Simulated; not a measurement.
# CdF6Cr, a composed functional: a self-consistent calculation at fixed positions

Program: an electronic-structure code (development build), plane waves with its own PAW datasets. The cell is a crystal's, with a point defect. It was generated, and needn't be a real material.

## Input

Lengths are in Å, energies in eV and positions fractional. Keys for the starting density, mixing and convergence are left out.

```yaml
crystal:
  lattice:
    - [2.570951, 4.456003, 0.000418]
    - [-2.568316, 4.454482, -0.000864]
    - [0.000291, -2.970396, 4.6924]
  atoms:
    - { symbol: Cd, position: [0.536841, 0.500249, 0.532961] }
    - { symbol: F, position: [0.00998, 0.970447, 0.999108] }
    - { symbol: F, position: [0.206818, 0.661277, 0.831037] }
    - { symbol: F, position: [0.910175, 0.245473, 0.787101] }
    - { symbol: F, position: [0.639048, 0.94379, 0.806968] }
    - { symbol: Cr, position: [0.767178, 0.433509, 0.245853] }
    - { symbol: F, position: [0.078562, 0.7452, 0.213701] }
    - { symbol: F, position: [0.366231, 0.087457, 0.237012] }
kpoints:
  mp_grid: { grid: [4, 4, 4], shift: [0.0, 0.0, 0.5] }
magnetization:
  spin_polarized: false
scf:
  occupations: { method: fermi_dirac }
  lower_state_search: "off"
hamiltonian:
  pseudopotentials: { kind: paw }
  xc: { exchange: rpw86, correlation: pbe }
total_charge: -2
basis:
  ecutwfc: 420
```

## Result

- Free energy: -16565.0660 eV per cell, -2070.6333 eV per atom (its zero depends on the PAW datasets)
- Energy extrapolated to zero smearing: -16564.8188 eV per cell
- Valence electrons: 78
- k-points at the start of the run: 32
- Spin: not polarised

Electrons near each atom are the smooth valence density's integral over a sphere (radii in Å: Cd 1.40, F 0.96, Cr 1.40). The spheres may overlap, only waves up to 11 Å⁻¹ are summed, and the values aren't ionic charges.

| Atom | Electrons |
|---|---|
| Cd 1 | 19.14 |
| F 2 | 6.82 |
| F 3 | 6.75 |
| F 4 | 6.74 |
| F 5 | 6.72 |
| Cr 6 | 13.15 |
| F 7 | 6.69 |
| F 8 | 6.69 |

Long-wave Fourier components of the smooth valence density, as its integral over the cell times exp(-iG·r), in electrons:

| h k l | d, Å | Re | Im |
|---|---|---|---|
| 0 0 1 | 4.692 | -0.92 | -2.93 |
| 1 1 -1 | 4.248 | -0.16 | 2.39 |
| 1 0 0 | 4.246 | -4.04 | 8.88 |
| 0 1 0 | 4.243 | -12.2 | 0.70 |
| 1 1 0 | 3.764 | 22.9 | -6.81 |
| 0 1 -1 | 3.763 | 23.4 | -0.53 |
| 1 0 -1 | 3.763 | 21.9 | -2.47 |
| 1 1 -2 | 2.762 | 18.2 | 7.31 |
| 1 0 1 | 2.762 | 18.4 | -6.35 |
| 0 1 1 | 2.760 | 16.3 | 6.94 |
| 2 1 -1 | 2.572 | 3.65 | 0.18 |
| 1 2 -1 | 2.571 | -0.83 | -0.37 |
| 1 -1 0 | 2.570 | -0.29 | -10.1 |
| 1 1 1 | 2.380 | -11.1 | 8.96 |

This state isn't known to be the ground state.
